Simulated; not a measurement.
# CRh2Si2Pr, r2SCAN0: a self-consistent calculation at fixed positions

Program: an electronic-structure code (development build), plane waves with its own PAW datasets. The cell is a known structure type with other elements put in, at an estimated volume. It was generated, and needn't be a real material.

## Input

Lengths are in Å, energies in eV and positions fractional. Keys for the starting density, mixing and convergence are left out.

```yaml
crystal:
  lattice:
    - [0.0, 4.097132, 0.0]
    - [4.097132, 0.0, 0.0]
    - [2.048566, 2.048566, -5.424462]
  atoms:
    - { symbol: C, position: [0.0, 0.0, 0.0] }
    - { symbol: Rh, position: [0.75, 0.25, 0.5] }
    - { symbol: Rh, position: [0.25, 0.75, 0.5] }
    - { symbol: Si, position: [0.14772, 0.14772, 0.70456] }
    - { symbol: Si, position: [0.85228, 0.85228, 0.29544] }
    - { symbol: Pr, position: [0.5, 0.5, 0.0] }
kpoints:
  mp_grid: { grid: [3, 3, 2], shift: [0, 0, 0] }
magnetization:
  spin_polarized: false
scf:
  occupations: { method: fermi_dirac }
hamiltonian:
  pseudopotentials: { kind: paw }
  xc: r2scan0
basis:
  ecutwfc: 500
```

## Result

The hybrid ran on the mesh above. Its free energy and density were then corrected to a 5×5×4 mesh, by adding the change that an r2SCAN run showed between the two meshes.

- Free energy: -21307.1791 eV per cell, -3551.1965 eV per atom (its zero depends on the PAW datasets)
- Valence electrons: 59
- k-points at the start of the run: 8
- Spin: not polarised

Electrons near each atom are the smooth valence density's integral over a sphere (radii in Å: C 1.06, Rh 1.40, Si 1.40, Pr 1.40). The spheres may overlap, only waves up to 11 Å⁻¹ are summed, and the values aren't ionic charges.

| Atom | Electrons |
|---|---|
| C 1 | 4.37 |
| Rh 2 | 16.77 |
| Rh 3 | 16.77 |
| Si 4 | 4.87 |
| Si 5 | 4.87 |
| Pr 6 | 10.27 |

Long-wave Fourier components of the smooth valence density, as its integral over the cell times exp(-iG·r), in electrons:

| h k l | d, Å | Re | Im |
|---|---|---|---|
| 0 0 1 | 5.425 | -17.8 | 0.00 |
| 0 1 0 | 3.833 | -2.14 | 0.00 |
| 0 1 1 | 3.833 | -2.14 | 0.00 |
| 1 0 0 | 3.833 | -2.14 | 0.00 |
| 1 0 1 | 3.833 | -2.14 | 0.00 |
| 1 1 1 | 2.897 | -11.3 | 0.00 |
| 1 -1 0 | 2.897 | -11.2 | 0.00 |
| 0 0 2 | 2.712 | 25.2 | 0.00 |
| 0 1 2 | 2.711 | -3.89 | 0.00 |
| 0 1 -1 | 2.711 | -3.88 | 0.00 |
| 1 0 2 | 2.711 | -3.89 | 0.00 |
| 1 0 -1 | 2.711 | -3.88 | 0.00 |
| 1 1 0 | 2.555 | 24.4 | 0.00 |
| 1 1 2 | 2.555 | 24.4 | 0.00 |

A later search on this cell and these settings reached a state 23 meV per atom lower, so the state above isn't the ground state.
